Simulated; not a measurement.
# Rb2, a composed functional: a self-consistent calculation at fixed positions

Program: an electronic-structure code (development build), plane waves with its own PAW datasets. The cell is a slab in vacuum. It was generated, and needn't be a real material.

## Input

Lengths are in Å, energies in eV and positions fractional. Keys for the starting density, mixing and convergence are left out.

```yaml
crystal:
  lattice:
    - [4.884026, 0.0, 0.0]
    - [-1.724526, 4.614136, 0.0]
    - [0.0, 0.0, 16.011203]
  atoms:
    - { symbol: Rb, position: [0.196814, 0.783714, 0.144136] }
    - { symbol: Rb, position: [0.675988, 0.230213, 0.395707] }
kpoints:
  mp_grid: { grid: [4, 4, 1], shift: [0.5, 0.0, 0.0] }
magnetization:
  spin_polarized: false
scf:
  occupations: { method: fermi_dirac, width: 0.0757 }
  lower_state_search: "off"
hamiltonian:
  pseudopotentials: { kind: paw }
  xc: { exchange: b88, correlation: pbe }
basis:
  ecutwfc: 420
```

## Result

- Free energy: -6560.0150 eV per cell, -3280.0075 eV per atom (its zero depends on the PAW datasets)
- Energy extrapolated to zero smearing: -6559.9973 eV per cell
- Valence electrons: 18
- k-points at the start of the run: 8
- Spin: not polarised

Electrons near each atom are the smooth valence density's integral over a sphere (radii in Å: Rb 1.40). The spheres may overlap, only waves up to 11 Å⁻¹ are summed, and the values aren't ionic charges.

| Atom | Electrons |
|---|---|
| Rb 1 | 7.43 |
| Rb 2 | 7.43 |

Long-wave Fourier components of the smooth valence density, as its integral over the cell times exp(-iG·r), in electrons:

| h k l | d, Å | Re | Im |
|---|---|---|---|
| 0 0 1 | 16.011 | -1.53 | -12.1 |
| 0 0 2 | 8.006 | 0.06 | -0.02 |
| 0 0 3 | 5.337 | -3.50 | -8.88 |
| 0 1 0 | 4.614 | 2.02 | -0.09 |
| 1 0 0 | 4.575 | -0.72 | -0.31 |
| 0 1 1 | 4.434 | 1.16 | 6.77 |
| 0 1 -1 | 4.434 | -0.79 | 9.63 |
| 1 0 1 | 4.399 | 2.11 | -7.48 |
| 1 0 -1 | 4.399 | 4.44 | -7.67 |
| 1 -1 0 | 4.030 | -9.94 | -4.72 |
| 0 0 4 | 4.003 | -9.79 | 5.36 |
| 0 1 2 | 3.998 | 10.4 | -3.16 |
| 0 1 -2 | 3.998 | -10.6 | -2.23 |
| 1 0 2 | 3.972 | -10.8 | -1.63 |

This state isn't known to be the ground state.
